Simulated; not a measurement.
# C8Sc6Rh2, r2SCAN: a self-consistent calculation at fixed positions

Program: an electronic-structure code (development build), plane waves with its own PAW datasets. The cell is a slab in vacuum. It was generated, and needn't be a real material.

## Input

Lengths are in Å, energies in eV and positions fractional. Keys for the starting density, mixing and convergence are left out.

```yaml
crystal:
  lattice:
    - [6.820689, 0.0, 0.0]
    - [2.44791, -5.183711, 0.0]
    - [0.0, 0.0, 21.61936379]
  atoms:
    - { symbol: C, position: [0.262851, 0.521173, 0.56432861] }
    - { symbol: C, position: [0.281543, 0.733436, 0.59904497] }
    - { symbol: C, position: [0.725546, 0.992322, 0.60683394] }
    - { symbol: C, position: [0.725809, 0.79286, 0.56309746] }
    - { symbol: Sc, position: [0.384105, 0.428724, 0.46477463] }
    - { symbol: Sc, position: [0.607452, 0.789592, 0.4651888] }
    - { symbol: Sc, position: [0.993581, 0.946303, 0.52671841] }
    - { symbol: Sc, position: [0.973224, 0.287068, 0.39316606] }
    - { symbol: C, position: [0.730023, 0.155776, 0.43290149] }
    - { symbol: C, position: [0.716438, 0.362868, 0.48123231] }
    - { symbol: C, position: [0.255091, 0.081033, 0.48109627] }
    - { symbol: C, position: [0.25821, 0.884944, 0.43013915] }
    - { symbol: Rh, position: [0.979451, 0.461006, 0.52170991] }
    - { symbol: Rh, position: [0.976029, 0.767629, 0.3992674] }
    - { symbol: Sc, position: [0.615003, 0.466898, 0.58780665] }
    - { symbol: Sc, position: [0.355958, 0.105651, 0.57970629] }
kpoints:
  mp_grid: { grid: [3, 4, 1], shift: [0.5, 0.5, 0.0] }
magnetization:
  spin_polarized: false
scf:
  occupations: { method: cold, width: 0.2542 }
  lower_state_search: "off"
hamiltonian:
  pseudopotentials: { kind: paw }
  xc: r2scan
efield:
  axis: 3
  dipole_correction: true
basis:
  ecutwfc: 500
```

## Result

- Free energy: -27686.3205 eV per cell, -1730.3950 eV per atom (its zero depends on the PAW datasets)
- Energy extrapolated to zero smearing: -27686.3316 eV per cell
- Valence electrons: 132
- k-points at the start of the run: 6
- Spin: not polarised

Electrons near each atom are the smooth valence density's integral over a sphere (radii in Å: C 1.06, Sc 1.40, Rh 1.40). The spheres may overlap, only waves up to 11 Å⁻¹ are summed, and the values aren't ionic charges.

| Atom | Electrons |
|---|---|
| C 1 | 4.03 |
| C 2 | 3.88 |
| C 3 | 3.76 |
| C 4 | 4.02 |
| Sc 5 | 9.76 |
| Sc 6 | 9.81 |
| Sc 7 | 9.63 |
| Sc 8 | 9.53 |
| C 9 | 3.83 |
| C 10 | 4.00 |
| C 11 | 3.90 |
| C 12 | 3.76 |
| Rh 13 | 16.46 |
| Rh 14 | 16.15 |
| Sc 15 | 9.71 |
| Sc 16 | 9.73 |

Long-wave Fourier components of the smooth valence density, as its integral over the cell times exp(-iG·r), in electrons:

| h k l | d, Å | Re | Im |
|---|---|---|---|
| 0 0 1 | 21.619 | -118 | -2.82 |
| 0 0 2 | 10.810 | 82.1 | 3.44 |
| 0 0 3 | 7.207 | -38.0 | -1.16 |
| 1 0 0 | 6.168 | 17.9 | 4.49 |
| 1 0 1 | 5.931 | -13.1 | -18.2 |
| 1 0 -1 | 5.931 | -17.1 | 11.0 |
| 0 0 4 | 5.405 | 0.92 | -2.86 |
| 1 0 2 | 5.357 | 5.07 | 22.6 |
| 1 0 -2 | 5.357 | 11.6 | -19.7 |
| 1 1 0 | 5.213 | -4.98 | 2.12 |
| 0 1 0 | 5.184 | -7.69 | 5.56 |
| 1 1 1 | 5.068 | 8.56 | -1.53 |
| 1 1 -1 | 5.068 | 2.32 | -0.46 |
| 0 1 1 | 5.041 | 11.5 | -5.35 |

This state isn't known to be the ground state.
